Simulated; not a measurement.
# Si4Nd2Ni4, r2SCAN: a self-consistent calculation at fixed positions

Program: an electronic-structure code (development build), plane waves with its own PAW datasets. The cell is strained, with displaced atoms. It was generated, and needn't be a real material.

## Input

Lengths are in Å, energies in eV and positions fractional. Keys for the starting density, mixing and convergence are left out.

```yaml
crystal:
  lattice:
    - [-1.980814, 1.954906, 4.763308]
    - [3.983701, 0.002475, 0.008221]
    - [1.985763, 6.001645, -4.818666]
  atoms:
    - { symbol: Si, position: [0.035259, 0.367472, 0.310077] }
    - { symbol: Si, position: [0.563516, 0.369709, 0.808104] }
    - { symbol: Si, position: [0.444953, 0.620673, 0.185645] }
    - { symbol: Si, position: [0.942629, 0.609832, 0.685012] }
    - { symbol: Nd, position: [0.999075, 0.984966, 0.004721] }
    - { symbol: Nd, position: [0.489814, 0.987337, 0.497537] }
    - { symbol: Ni, position: [0.374664, 0.758794, 0.871345] }
    - { symbol: Ni, position: [0.884439, 0.766229, 0.373883] }
    - { symbol: Ni, position: [0.125704, 0.238343, 0.63147] }
    - { symbol: Ni, position: [0.628965, 0.245352, 0.12809] }
kpoints:
  mp_grid: { grid: [4, 5, 3], shift: [0.0, 0.5, 0.0] }
magnetization:
  spin_polarized: false
scf:
  occupations: { method: cold, width: 0.0322 }
  lower_state_search: "off"
hamiltonian:
  pseudopotentials: { kind: paw }
  xc: r2scan
basis:
  ecutwfc: 500
```

## Result

- Free energy: -40630.0424 eV per cell, -4063.0042 eV per atom (its zero depends on the PAW datasets)
- Energy extrapolated to zero smearing: -40630.0423 eV per cell
- Valence electrons: 116
- k-points at the start of the run: 31
- Spin: not polarised

Electrons near each atom are the smooth valence density's integral over a sphere (radii in Å: Si 1.40, Nd 1.40, Ni 1.38). The spheres may overlap, only waves up to 11 Å⁻¹ are summed, and the values aren't ionic charges.

| Atom | Electrons |
|---|---|
| Si 1 | 3.91 |
| Si 2 | 3.75 |
| Si 3 | 3.71 |
| Si 4 | 3.80 |
| Nd 5 | 11.59 |
| Nd 6 | 11.58 |
| Ni 7 | 18.00 |
| Ni 8 | 18.10 |
| Ni 9 | 18.03 |
| Ni 10 | 18.09 |

Long-wave Fourier components of the smooth valence density, as its integral over the cell times exp(-iG·r), in electrons:

| h k l | d, Å | Re | Im |
|---|---|---|---|
| 0 0 1 | 7.382 | 0.02 | -0.09 |
| 1 0 0 | 4.941 | 1.07 | -0.61 |
| 1 0 -1 | 4.781 | -44.5 | 1.74 |
| 0 0 2 | 3.691 | 8.66 | -0.37 |
| 0 1 0 | 3.683 | 15.2 | 1.12 |
| 1 -1 -1 | 3.672 | 9.63 | -0.52 |
| 1 0 1 | 3.655 | 12.6 | 0.27 |
| 0 1 1 | 3.502 | -0.81 | -0.65 |
| 1 -1 0 | 3.494 | -0.28 | -1.06 |
| 1 0 -2 | 3.466 | -0.89 | 0.26 |
| 0 1 -1 | 3.122 | -0.93 | 0.16 |
| 1 -1 -2 | 3.114 | 0.10 | -0.09 |
| 0 1 2 | 2.817 | -37.6 | 2.75 |
| 1 -1 1 | 2.813 | -37.4 | 0.07 |

This state isn't known to be the ground state.
